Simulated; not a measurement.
# I2La2, PBE: a self-consistent calculation at fixed positions

Program: an electronic-structure code (development build), plane waves with its own PAW datasets. The cell is a slab in vacuum. It was generated, and needn't be a real material.

## Input

Lengths are in Å, energies in eV and positions fractional. Keys for the starting density, mixing and convergence are left out.

```yaml
crystal:
  lattice:
    - [3.910949, 0.0, 0.0]
    - [-1.924001, 3.426525, 0.0]
    - [0.0, 0.0, 17.802028]
  atoms:
    - { symbol: I, position: [0.253221, 0.706418, 0.194416] }
    - { symbol: I, position: [0.632384, 0.332322, 0.441527] }
    - { symbol: La, position: [0.018546, 0.010322, 0.073817] }
    - { symbol: La, position: [0.973366, 0.020801, 0.304667] }
kpoints:
  mp_grid: { grid: [5, 5, 1], shift: [0.5, 0.5, 0.0] }
magnetization:
  spin_polarized: false
scf:
  occupations: { method: gaussian, width: 0.2971 }
  lower_state_search: "off"
hamiltonian:
  pseudopotentials: { kind: paw }
  xc: pbe
basis:
  ecutwfc: 420
```

## Result

- Free energy: -27528.2669 eV per cell, -6882.0667 eV per atom (its zero depends on the PAW datasets)
- Energy extrapolated to zero smearing: -27528.1928 eV per cell
- Valence electrons: 56
- k-points at the start of the run: 13
- Spin: not polarised

Electrons near each atom are the smooth valence density's integral over a sphere (radii in Å: I 1.40, La 1.40). The spheres may overlap, only waves up to 11 Å⁻¹ are summed, and the values aren't ionic charges.

| Atom | Electrons |
|---|---|
| I 1 | 15.36 |
| I 2 | 15.11 |
| La 3 | 8.30 |
| La 4 | 8.36 |

Long-wave Fourier components of the smooth valence density, as its integral over the cell times exp(-iG·r), in electrons:

| h k l | d, Å | Re | Im |
|---|---|---|---|
| 0 0 1 | 17.802 | -4.01 | -36.4 |
| 0 0 2 | 8.901 | -2.01 | -1.18 |
| 0 0 3 | 5.934 | -10.9 | -9.72 |
| 0 0 4 | 4.450 | 2.92 | 13.0 |
| 0 0 5 | 3.560 | 5.63 | -12.4 |
| 0 1 0 | 3.426 | 1.10 | 0.06 |
| 1 0 0 | 3.410 | 1.80 | -2.62 |
| 1 -1 0 | 3.383 | -4.73 | -6.25 |
| 0 1 1 | 3.365 | 12.4 | 10.8 |
| 0 1 -1 | 3.365 | 0.88 | 14.5 |
| 1 0 1 | 3.349 | 2.52 | -15.8 |
| 1 0 -1 | 3.349 | 16.3 | -8.49 |
| 1 -1 1 | 3.324 | 2.53 | 14.9 |
| 1 -1 -1 | 3.324 | 1.83 | 5.42 |

This state isn't known to be the ground state.
